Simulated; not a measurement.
# SnMn3N, HSE06: a self-consistent calculation at fixed positions

Program: an electronic-structure code (development build), plane waves with its own PAW datasets. The cell is strained, with displaced atoms. It was generated, and needn't be a real material.

## Input

Lengths are in Å, energies in eV and positions fractional. Keys for the starting density, mixing and convergence are left out.

```yaml
crystal:
  lattice:
    - [4.106863, 0.011977, -0.011573]
    - [0.011977, 4.09601, -0.017892]
    - [-0.011573, -0.017892, 4.095486]
  atoms:
    - { symbol: Sn, position: [0.007132, 0.01696, 0.987269] }
    - { symbol: Mn, position: [0.005329, 0.516892, 0.495342], spin: 4.5 }
    - { symbol: Mn, position: [0.476671, 0.986107, 0.485623], spin: -4.5 }
    - { symbol: Mn, position: [0.492658, 0.50483, 0.006502], spin: 4.5 }
    - { symbol: "N", position: [0.47591, 0.496145, 0.489283] }
kpoints:
  mp_grid: { grid: [3, 3, 3], shift: [0, 0, 0] }
magnetization:
  spin_polarized: true
scf:
  occupations: { method: fermi_dirac }
hamiltonian:
  pseudopotentials: { kind: paw }
  xc: hse06
basis:
  ecutwfc: 420
```

## Result

The hybrid ran on the mesh above. Its free energy and density were then corrected to a 5×5×5 mesh, by adding the change that a PBE run showed between the two meshes.

- Free energy: -18107.0834 eV per cell, -3621.4167 eV per atom (its zero depends on the PAW datasets)
- Valence electrons: 64
- k-points at the start of the run: 14
- Spin: collinear
- Total spin moment of the cell: about 4.1 μB

Electrons near each atom are the smooth valence density's integral over a sphere (radii in Å: Sn 1.40, Mn 1.40, N 1.02). The spheres may overlap, only waves up to 11 Å⁻¹ are summed, and the values aren't ionic charges. The spin moments are the program's own, from other spheres that don't overlap.

| Atom | Electrons | Spin moment, μB |
|---|---|---|
| Sn 1 | 12.53 | -0.08 |
| Mn 2 | 14.56 | 3.46 |
| Mn 3 | 14.57 | -3.50 |
| Mn 4 | 14.52 | 3.52 |
| N 5 | 5.09 | -0.03 |

Long-wave Fourier components of the smooth valence density, as its integral over the cell times exp(-iG·r), in electrons:

| h k l | d, Å | Re | Im |
|---|---|---|---|
| 1 0 0 | 4.107 | -5.76 | -3.82 |
| 0 1 0 | 4.096 | -5.85 | 1.52 |
| 0 0 1 | 4.095 | -5.91 | -1.40 |
| 0 1 -1 | 2.909 | 0.90 | -3.08 |
| 1 1 0 | 2.909 | 1.37 | -1.40 |
| 1 0 -1 | 2.908 | 1.10 | -0.38 |
| 1 0 1 | 2.892 | 0.74 | 3.40 |
| 1 -1 0 | 2.892 | 1.08 | 0.36 |
| 0 1 1 | 2.884 | 1.24 | -1.76 |
| 1 1 -1 | 2.383 | 29.8 | -1.50 |
| 1 -1 1 | 2.365 | 29.8 | 2.87 |
| 1 1 1 | 2.360 | 29.5 | 0.48 |
| 1 -1 -1 | 2.360 | 29.8 | 0.85 |
| 2 0 0 | 2.053 | 30.3 | 2.61 |

This state isn't known to be the ground state.
